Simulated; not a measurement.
# Ni2I4Bi6Lu2, r2SCAN: a self-consistent calculation at fixed positions

Program: an electronic-structure code (development build), plane waves with its own PAW datasets. The cell is a stack of two films. It was generated, and needn't be a real material.

## Input

Lengths are in Å, energies in eV and positions fractional. Keys for the starting density, mixing and convergence are left out.

```yaml
crystal:
  lattice:
    - [5.898236, -0.025749, 0.0734]
    - [-0.019065, 4.299654, 0.117978]
    - [0.198604, 0.431175, 15.8932]
  atoms:
    - { symbol: Ni, position: [0.518574, 0.953678, 0.049917] }
    - { symbol: Ni, position: [0.678434, 0.50643, 0.278471] }
    - { symbol: I, position: [0.369304, 0.476564, 0.155575] }
    - { symbol: I, position: [0.500754, 0.923882, 0.387331] }
    - { symbol: I, position: [0.835704, 0.983939, 0.165927] }
    - { symbol: I, position: [0.028305, 0.450012, 0.381009] }
    - { symbol: Bi, position: [0.848893, 0.493068, 0.660676] }
    - { symbol: Bi, position: [0.874174, 0.538944, 0.927657] }
    - { symbol: Bi, position: [0.837322, 0.001959, 0.524664] }
    - { symbol: Bi, position: [0.843219, 0.085538, 0.781396] }
    - { symbol: Bi, position: [0.335421, 0.020041, 0.660483] }
    - { symbol: Bi, position: [0.30457, 0.000978, 0.916141] }
    - { symbol: Lu, position: [0.357142, 0.536706, 0.516913] }
    - { symbol: Lu, position: [0.33446, 0.484683, 0.779398] }
kpoints:
  mp_grid: { grid: [3, 4, 2], shift: [0.0, 0.5, 0.0] }
magnetization:
  spin_polarized: false
scf:
  occupations: { method: fermi_dirac }
  lower_state_search: "off"
hamiltonian:
  pseudopotentials: { kind: paw }
  xc: r2scan
basis:
  ecutwfc: 500
```

## Result

- Free energy: -145754.2012 eV per cell, -10411.0144 eV per atom (its zero depends on the PAW datasets)
- Energy extrapolated to zero smearing: -145754.0031 eV per cell
- Valence electrons: 244
- k-points at the start of the run: 12
- Spin: not polarised

Electrons near each atom are the smooth valence density's integral over a sphere (radii in Å: Ni 1.38, I 1.40, Bi 1.40, Lu 1.40). The spheres may overlap, only waves up to 11 Å⁻¹ are summed, and the values aren't ionic charges.

| Atom | Electrons |
|---|---|
| Ni 1 | 17.31 |
| Ni 2 | 17.23 |
| I 3 | 15.06 |
| I 4 | 15.23 |
| I 5 | 15.07 |
| I 6 | 15.19 |
| Bi 7 | 13.09 |
| Bi 8 | 12.74 |
| Bi 9 | 12.85 |
| Bi 10 | 13.04 |
| Bi 11 | 13.10 |
| Bi 12 | 12.97 |
| Lu 13 | 22.85 |
| Lu 14 | 22.95 |

Long-wave Fourier components of the smooth valence density, as its integral over the cell times exp(-iG·r), in electrons:

| h k l | d, Å | Re | Im |
|---|---|---|---|
| 0 0 1 | 15.872 | -14.6 | 8.44 |
| 0 0 2 | 7.936 | -7.48 | 1.33 |
| 1 0 0 | 5.897 | -32.6 | -2.94 |
| 1 0 1 | 5.574 | 21.5 | 15.8 |
| 1 0 -1 | 5.482 | -31.9 | -6.22 |
| 0 0 3 | 5.290 | -16.8 | -15.1 |
| 1 0 2 | 4.792 | -3.65 | -1.73 |
| 1 0 -2 | 4.677 | -11.8 | -23.8 |
| 0 1 0 | 4.295 | -21.0 | 4.27 |
| 0 1 1 | 4.204 | 33.4 | -0.02 |
| 0 1 -1 | 4.090 | 13.7 | -1.08 |
| 1 0 3 | 3.988 | -15.7 | 32.1 |
| 0 0 4 | 3.968 | 4.27 | 0.34 |
| 1 0 -3 | 3.889 | 19.3 | 2.10 |

This state isn't known to be the ground state.
